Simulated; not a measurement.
# La4Ru4Si4, PBEsol: a self-consistent calculation at fixed positions

Program: an electronic-structure code (development build), plane waves with its own PAW datasets. The cell is a known structure type with other elements put in, then strained and with its atoms displaced. It was generated, and needn't be a real material.

## Input

Lengths are in Å, energies in eV and positions fractional. Keys for the starting density, mixing and convergence are left out.

```yaml
crystal:
  lattice:
    - [6.43898, 0.103733, -0.017811]
    - [0.103733, 6.659063, -0.055406]
    - [-0.017811, -0.055406, 6.434977]
  atoms:
    - { symbol: La, position: [0.106679, 0.136081, 0.124804] }
    - { symbol: La, position: [0.318585, 0.8635, 0.643353] }
    - { symbol: La, position: [0.633337, 0.355042, 0.889664] }
    - { symbol: La, position: [0.886709, 0.661246, 0.363965] }
    - { symbol: Ru, position: [0.420646, 0.433714, 0.389192] }
    - { symbol: Ru, position: [0.071557, 0.597506, 0.925819] }
    - { symbol: Ru, position: [0.932233, 0.070177, 0.579827] }
    - { symbol: Ru, position: [0.590536, 0.894154, 0.081628] }
    - { symbol: Si, position: [0.867462, 0.814553, 0.825866] }
    - { symbol: Si, position: [0.623248, 0.169527, 0.334934] }
    - { symbol: Si, position: [0.371075, 0.66673, 0.145295] }
    - { symbol: Si, position: [0.143881, 0.321714, 0.66473] }
kpoints:
  mp_grid: { grid: [3, 3, 3], shift: [0.5, 0.0, 0.5] }
magnetization:
  spin_polarized: false
scf:
  occupations: { method: fermi_dirac }
  lower_state_search: "off"
hamiltonian:
  pseudopotentials: { kind: paw }
  xc: pbesol
basis:
  ecutwfc: 420
```

## Result

- Free energy: -50401.6807 eV per cell, -4200.1401 eV per atom (its zero depends on the PAW datasets)
- Energy extrapolated to zero smearing: -50401.4951 eV per cell
- Valence electrons: 124
- k-points at the start of the run: 14
- Spin: not polarised

Electrons near each atom are the smooth valence density's integral over a sphere (radii in Å: La 1.40, Ru 1.40, Si 1.40). The spheres may overlap, only waves up to 11 Å⁻¹ are summed, and the values aren't ionic charges.

| Atom | Electrons |
|---|---|
| La 1 | 8.16 |
| La 2 | 8.24 |
| La 3 | 8.15 |
| La 4 | 8.21 |
| Ru 5 | 15.35 |
| Ru 6 | 15.51 |
| Ru 7 | 15.37 |
| Ru 8 | 15.35 |
| Si 9 | 4.15 |
| Si 10 | 3.63 |
| Si 11 | 4.02 |
| Si 12 | 3.51 |

Long-wave Fourier components of the smooth valence density, as its integral over the cell times exp(-iG·r), in electrons:

| h k l | d, Å | Re | Im |
|---|---|---|---|
| 0 1 0 | 6.656 | 0.69 | 5.79 |
| 1 0 0 | 6.436 | 4.82 | -0.83 |
| 0 0 1 | 6.434 | 3.60 | -2.92 |
| 1 1 0 | 4.702 | 4.79 | 12.9 |
| 0 1 -1 | 4.665 | -2.30 | 8.19 |
| 0 1 1 | 4.588 | -2.84 | 15.7 |
| 1 0 -1 | 4.562 | -3.79 | -13.3 |
| 1 -1 0 | 4.556 | 4.56 | 9.62 |
| 1 0 1 | 4.539 | -0.68 | 18.8 |
| 1 1 -1 | 3.825 | -24.9 | -10.0 |
| 1 1 1 | 3.768 | -20.8 | 8.82 |
| 1 -1 1 | 3.732 | -18.2 | -11.5 |
| 1 -1 -1 | 3.704 | -25.9 | 12.8 |
| 0 2 0 | 3.328 | 12.1 | 0.02 |

This state isn't known to be the ground state.
